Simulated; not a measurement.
# Pt2Si2, r2SCAN: a self-consistent calculation at fixed positions

Program: an electronic-structure code (development build), plane waves with its own PAW datasets. The cell is a known structure type with other elements put in, at an estimated volume. It was generated, and needn't be a real material.

## Input

Lengths are in Å, energies in eV and positions fractional. Keys for the starting density, mixing and convergence are left out.

```yaml
crystal:
  lattice:
    - [1.910865, 3.309712, 0.0]
    - [-1.910865, 3.309712, 0.0]
    - [0.0, 0.0, 4.618398]
  atoms:
    - { symbol: Pt, position: [0.0, 0.0, 0.0] }
    - { symbol: Pt, position: [0.0, 0.0, 0.5] }
    - { symbol: Si, position: [0.33333, 0.33334, 0.25] }
    - { symbol: Si, position: [0.66666, 0.66667, 0.75] }
kpoints:
  mp_grid: { grid: [5, 5, 4], shift: [0.0, 0.0, 0.0] }
magnetization:
  spin_polarized: false
scf:
  occupations: { method: gaussian, width: 0.052 }
  lower_state_search: "off"
hamiltonian:
  pseudopotentials: { kind: paw }
  xc: r2scan
basis:
  ecutwfc: 500
```

## Result

- Free energy: -26351.8362 eV per cell, -6587.9590 eV per atom (its zero depends on the PAW datasets)
- Energy extrapolated to zero smearing: -26351.8343 eV per cell
- Valence electrons: 44
- k-points at the start of the run: 15
- Spin: not polarised

Electrons near each atom are the smooth valence density's integral over a sphere (radii in Å: Pt 1.40, Si 1.40). The spheres may overlap, only waves up to 11 Å⁻¹ are summed, and the values aren't ionic charges.

| Atom | Electrons |
|---|---|
| Pt 1 | 17.89 |
| Pt 2 | 17.89 |
| Si 3 | 3.74 |
| Si 4 | 3.74 |

Long-wave Fourier components of the smooth valence density, as the integral over the cell of the density times exp(-iG·r), in electrons:

| h k l | d, Å | Re | Im |
|---|---|---|---|
| 0 1 0 | 3.310 | 22.3 | 0.00 |
| 1 0 0 | 3.310 | 22.3 | 0.00 |
| 1 1 0 | 3.310 | 22.3 | 0.00 |
| 0 1 1 | 2.690 | -1.20 | 0.00 |
| 0 1 -1 | 2.690 | 1.20 | 0.00 |
| 1 0 1 | 2.690 | -1.20 | 0.00 |
| 1 0 -1 | 2.690 | 1.20 | 0.00 |
| 1 1 1 | 2.690 | 1.20 | 0.00 |
| 1 1 -1 | 2.690 | -1.20 | 0.00 |
| 0 0 2 | 2.309 | 15.4 | 0.00 |
| 1 2 0 | 1.911 | 11.4 | 0.00 |
| 1 -1 0 | 1.911 | 11.4 | 0.00 |
| 2 1 0 | 1.911 | 11.4 | 0.00 |
| 0 1 2 | 1.894 | 11.4 | 0.00 |

This state isn't known to be the ground state.
